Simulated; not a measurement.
# Os4Se7Cl, r2SCAN: a self-consistent calculation at fixed positions

Program: an electronic-structure code (development build), plane waves with its own PAW datasets. The cell is a crystal's, with a point defect. It was generated, and needn't be a real material.

## Input

Lengths are in Å, energies in eV and positions fractional. Keys for the starting density, mixing and convergence are left out.

```yaml
crystal:
  lattice:
    - [6.015217, -0.012167, -0.045381]
    - [-0.012167, 6.035309, 0.068558]
    - [-0.045381, 0.068558, 5.971856]
  atoms:
    - { symbol: Os, position: [0.948471, 0.017237, 0.003787] }
    - { symbol: Os, position: [0.454658, 0.988328, 0.518986] }
    - { symbol: Os, position: [0.507919, 0.48093, 0.01093] }
    - { symbol: Os, position: [0.982212, 0.527147, 0.515975] }
    - { symbol: Se, position: [0.363477, 0.380518, 0.354451] }
    - { symbol: Se, position: [0.11571, 0.621051, 0.908618] }
    - { symbol: Se, position: [0.900041, 0.108642, 0.633458] }
    - { symbol: Se, position: [0.634517, 0.881402, 0.093059] }
    - { symbol: Se, position: [0.632876, 0.633577, 0.622986] }
    - { symbol: Cl, position: [0.864611, 0.368121, 0.088444] }
    - { symbol: Se, position: [0.149345, 0.905034, 0.400411] }
    - { symbol: Se, position: [0.39188, 0.10958, 0.875042] }
kpoints:
  mp_grid: { grid: [3, 3, 3], shift: [0.0, 0.5, 0.0] }
magnetization:
  spin_polarized: false
scf:
  occupations: { method: fermi_dirac, width: 0.0129 }
  lower_state_search: "off"
hamiltonian:
  pseudopotentials: { kind: paw }
  xc: r2scan
basis:
  ecutwfc: 500
```

## Result

- Free energy: -85016.6418 eV per cell, -7084.7202 eV per atom (its zero depends on the PAW datasets)
- Energy extrapolated to zero smearing: -85016.6400 eV per cell
- Valence electrons: 183
- k-points at the start of the run: 14
- Spin: not polarised

Electrons near each atom are the smooth valence density's integral over a sphere (radii in Å: Os 1.40, Se 1.40, Cl 1.28). The spheres may overlap, only waves up to 11 Å⁻¹ are summed, and the values aren't ionic charges.

| Atom | Electrons |
|---|---|
| Os 1 | 15.37 |
| Os 2 | 15.47 |
| Os 3 | 15.10 |
| Os 4 | 14.87 |
| Se 5 | 15.28 |
| Se 6 | 15.14 |
| Se 7 | 15.38 |
| Se 8 | 15.62 |
| Se 9 | 15.36 |
| Cl 10 | 6.55 |
| Se 11 | 15.89 |
| Se 12 | 15.41 |

Long-wave Fourier components of the smooth valence density, as its integral over the cell times exp(-iG·r), in electrons:

| h k l | d, Å | Re | Im |
|---|---|---|---|
| 0 1 0 | 6.034 | 10.3 | 6.30 |
| 1 0 0 | 6.015 | -5.29 | -4.05 |
| 0 0 1 | 5.970 | -1.15 | 9.64 |
| 0 1 1 | 4.293 | 0.89 | 0.25 |
| 1 0 -1 | 4.269 | 1.89 | 1.52 |
| 1 -1 0 | 4.268 | 8.92 | -2.12 |
| 1 1 0 | 4.252 | -2.51 | 4.48 |
| 1 0 1 | 4.206 | -14.3 | 12.6 |
| 0 1 -1 | 4.196 | 0.80 | -3.40 |
| 1 -1 -1 | 3.517 | 6.13 | 18.6 |
| 1 1 1 | 3.472 | 14.5 | 14.3 |
| 1 1 -1 | 3.454 | -2.14 | 22.3 |
| 1 -1 1 | 3.429 | 7.73 | 1.73 |
| 0 2 0 | 3.017 | 44.6 | -9.27 |

This state isn't known to be the ground state.
